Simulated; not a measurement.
# Nb3Mn3Si3, r2SCAN: a self-consistent calculation at fixed positions

Program: an electronic-structure code (development build), plane waves with its own PAW datasets. The cell is strained, with displaced atoms. It was generated, and needn't be a real material.

## Input

Lengths are in Å, energies in eV and positions fractional. Keys for the starting density, mixing and convergence are left out.

```yaml
crystal:
  lattice:
    - [6.435941, 0.023857, -0.025482]
    - [-3.19731, 5.556387, 0.027482]
    - [-0.014111, 0.009426, 3.554171]
  atoms:
    - { symbol: Nb, position: [0.596266, 0.977394, 0.44321] }
    - { symbol: Nb, position: [0.412012, 0.408745, 0.541608] }
    - { symbol: Nb, position: [0.987092, 0.599851, 0.497748] }
    - { symbol: Mn, position: [0.240731, 0.997748, 0.976487] }
    - { symbol: Mn, position: [0.759505, 0.758435, 0.951183] }
    - { symbol: Mn, position: [0.019258, 0.246419, 0.985792] }
    - { symbol: Si, position: [0.334112, 0.65508, 0.037092] }
    - { symbol: Si, position: [0.658849, 0.35829, 0.974284] }
    - { symbol: Si, position: [0.99114, 0.025994, 0.524435] }
kpoints:
  mp_grid: { grid: [3, 3, 5], shift: [0.0, 0.5, 0.0] }
magnetization:
  spin_polarized: false
scf:
  occupations: { method: fermi_dirac }
  lower_state_search: "off"
hamiltonian:
  pseudopotentials: { kind: paw }
  xc: r2scan
basis:
  ecutwfc: 500
```

## Result

- Free energy: -27321.8854 eV per cell, -3035.7650 eV per atom (its zero depends on the PAW datasets)
- Energy extrapolated to zero smearing: -27321.7678 eV per cell
- Valence electrons: 96
- k-points at the start of the run: 23
- Spin: not polarised

Electrons near each atom are the smooth valence density's integral over a sphere (radii in Å: Nb 1.40, Mn 1.40, Si 1.40). The spheres may overlap, only waves up to 11 Å⁻¹ are summed, and the values aren't ionic charges.

| Atom | Electrons |
|---|---|
| Nb 1 | 11.41 |
| Nb 2 | 11.58 |
| Nb 3 | 11.33 |
| Mn 4 | 14.83 |
| Mn 5 | 15.15 |
| Mn 6 | 15.11 |
| Si 7 | 3.99 |
| Si 8 | 3.99 |
| Si 9 | 4.47 |

Long-wave Fourier components of the smooth valence density, as its integral over the cell times exp(-iG·r), in electrons:

| h k l | d, Å | Re | Im |
|---|---|---|---|
| 1 0 0 | 5.590 | 7.58 | -0.20 |
| 0 1 0 | 5.568 | 6.85 | 1.81 |
| 1 -1 0 | 5.554 | 11.4 | 0.38 |
| 0 0 1 | 3.554 | 12.1 | 5.58 |
| 1 1 0 | 3.226 | -16.7 | -7.11 |
| 2 -1 0 | 3.218 | -13.2 | 4.91 |
| 1 -2 0 | 3.205 | -15.1 | -2.28 |
| 1 -1 -1 | 3.007 | 10.6 | -7.48 |
| 1 0 -1 | 3.005 | 13.0 | -4.25 |
| 0 1 1 | 3.003 | 12.9 | -3.23 |
| 1 0 1 | 2.994 | 13.7 | -0.62 |
| 0 1 -1 | 2.989 | 13.9 | 0.41 |
| 1 -1 1 | 2.981 | 15.9 | 7.04 |
| 2 0 0 | 2.795 | 1.08 | -1.52 |

This state isn't known to be the ground state.
